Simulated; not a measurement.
# Zr2Pd, a composed functional: a self-consistent calculation at fixed positions

Program: an electronic-structure code (development build), plane waves with its own PAW datasets. The cell is strained, with displaced atoms. It was generated, and needn't be a real material.

## Input

Lengths are in Å, energies in eV and positions fractional. Keys for the starting density, mixing and convergence are left out.

```yaml
crystal:
  lattice:
    - [-0.000311, 3.315642, -0.001545]
    - [3.319981, -0.000311, 0.003376]
    - [1.654278, 1.660208, -5.463996]
  atoms:
    - { symbol: Zr, position: [0.407762, 0.342908, 0.3126] }
    - { symbol: Zr, position: [0.67607, 0.668916, 0.691875] }
    - { symbol: Pd, position: [0.9765, 0.011515, 0.002773] }
kpoints:
  mp_grid: { grid: [6, 6, 4], shift: [0.5, 0.0, 0.5] }
magnetization:
  spin_polarized: false
scf:
  occupations: { method: fermi_dirac }
  lower_state_search: "off"
hamiltonian:
  pseudopotentials: { kind: paw }
  xc: { exchange: r2scan, correlation: pbe }
basis:
  ecutwfc: 500
```

## Result

- Free energy: -15375.5269 eV per cell, -5125.1756 eV per atom (its zero depends on the PAW datasets)
- Energy extrapolated to zero smearing: -15375.4889 eV per cell
- Valence electrons: 42
- k-points at the start of the run: 72
- Spin: not polarised

Electrons near each atom are the smooth valence density's integral over a sphere (radii in Å: Zr 1.40, Pd 1.40). The spheres may overlap, only waves up to 11 Å⁻¹ are summed, and the values aren't ionic charges.

| Atom | Electrons |
|---|---|
| Zr 1 | 10.02 |
| Zr 2 | 10.00 |
| Pd 3 | 17.46 |

Long-wave Fourier components of the smooth valence density, as the integral over the cell of the density times exp(-iG·r), in electrons:

| h k l | d, Å | Re | Im |
|---|---|---|---|
| 0 0 1 | 5.465 | 8.59 | -0.17 |
| 0 1 0 | 3.179 | 5.70 | -0.65 |
| 0 1 1 | 3.175 | 4.66 | -0.71 |
| 1 0 1 | 3.174 | 6.73 | 3.14 |
| 1 0 0 | 3.172 | 4.04 | 3.99 |
| 0 0 2 | 2.732 | 3.28 | -0.17 |
| 0 1 -1 | 2.456 | 18.4 | -0.73 |
| 1 0 2 | 2.453 | 18.1 | -1.46 |
| 0 1 2 | 2.451 | 18.2 | -1.60 |
| 1 0 -1 | 2.451 | 17.6 | -0.47 |
| 1 -1 0 | 2.346 | 16.9 | 0.16 |
| 1 1 1 | 2.346 | 17.0 | -2.03 |
| 1 -1 1 | 2.158 | 4.37 | 2.56 |
| 1 1 0 | 2.156 | 6.22 | 1.24 |

This state isn't known to be the ground state.
